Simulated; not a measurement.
# DyBrBi2O4, PBEsol: a self-consistent calculation at fixed positions

Program: an electronic-structure code (development build), plane waves with its own PAW datasets. The cell is strained, with displaced atoms. It was generated, and needn't be a real material.

## Input

Lengths are in Å, energies in eV and positions fractional. Keys for the starting density, mixing and convergence are left out.

```yaml
crystal:
  lattice:
    - [3.747951, -0.0001, -2.6e-05]
    - [-0.0001, 3.748067, 6.3e-05]
    - [-6.1e-05, 0.000148, 8.849533]
  atoms:
    - { symbol: Dy, position: [0.983668, 0.038561, 0.008618] }
    - { symbol: Br, position: [0.013841, 0.017295, 0.497378] }
    - { symbol: Bi, position: [0.440711, 0.484305, 0.713302] }
    - { symbol: Bi, position: [0.533484, 0.45978, 0.297877] }
    - { symbol: O, position: [0.517285, 0.969394, 0.852353] }
    - { symbol: O, position: [0.024308, 0.584433, 0.859474] }
    - { symbol: O, position: [0.462705, 0.998182, 0.150673] }
    - { symbol: O, position: [0.982984, 0.502705, 0.13141] }
kpoints:
  mp_grid: { grid: [5, 5, 2], shift: [0.5, 0.5, 0.5] }
magnetization:
  spin_polarized: false
scf:
  occupations: { method: fermi_dirac }
  lower_state_search: "off"
hamiltonian:
  pseudopotentials: { kind: paw }
  xc: pbesol
basis:
  ecutwfc: 420
```

## Result

- Free energy: -39959.5325 eV per cell, -4994.9416 eV per atom (its zero depends on the PAW datasets)
- Energy extrapolated to zero smearing: -39959.1656 eV per cell
- Valence electrons: 81
- k-points at the start of the run: 25
- Spin: not polarised

Electrons near each atom are the smooth valence density's integral over a sphere (radii in Å: Dy 1.40, Br 1.40, Bi 1.40, O 0.95). The spheres may overlap, only waves up to 11 Å⁻¹ are summed, and the values aren't ionic charges.

| Atom | Electrons |
|---|---|
| Dy 1 | 18.33 |
| Br 2 | 6.14 |
| Bi 3 | 12.86 |
| Bi 4 | 12.73 |
| O 5 | 5.65 |
| O 6 | 5.69 |
| O 7 | 5.67 |
| O 8 | 5.69 |

Long-wave Fourier components of the smooth valence density, as the integral over the cell of the density times exp(-iG·r), in electrons:

| h k l | d, Å | Re | Im |
|---|---|---|---|
| 0 0 1 | 8.850 | 19.8 | -0.69 |
| 0 0 2 | 4.425 | -2.73 | -0.30 |
| 0 1 0 | 3.748 | -0.09 | -3.58 |
| 1 0 0 | 3.748 | 0.24 | -1.17 |
| 0 1 1 | 3.451 | 10.4 | -0.84 |
| 0 1 -1 | 3.451 | 18.3 | 1.12 |
| 1 0 -1 | 3.451 | 10.9 | 1.91 |
| 1 0 1 | 3.451 | 20.1 | 1.01 |
| 0 0 3 | 2.950 | 4.69 | -3.74 |
| 0 1 2 | 2.860 | 22.9 | -3.05 |
| 1 0 -2 | 2.860 | 30.4 | 4.89 |
| 0 1 -2 | 2.860 | 27.8 | -0.41 |
| 1 0 2 | 2.860 | 26.0 | -0.04 |
| 1 -1 0 | 2.650 | 9.86 | 1.01 |

This state isn't known to be the ground state. Spin polarisation was switched off, and a magnetic state may lie much lower.
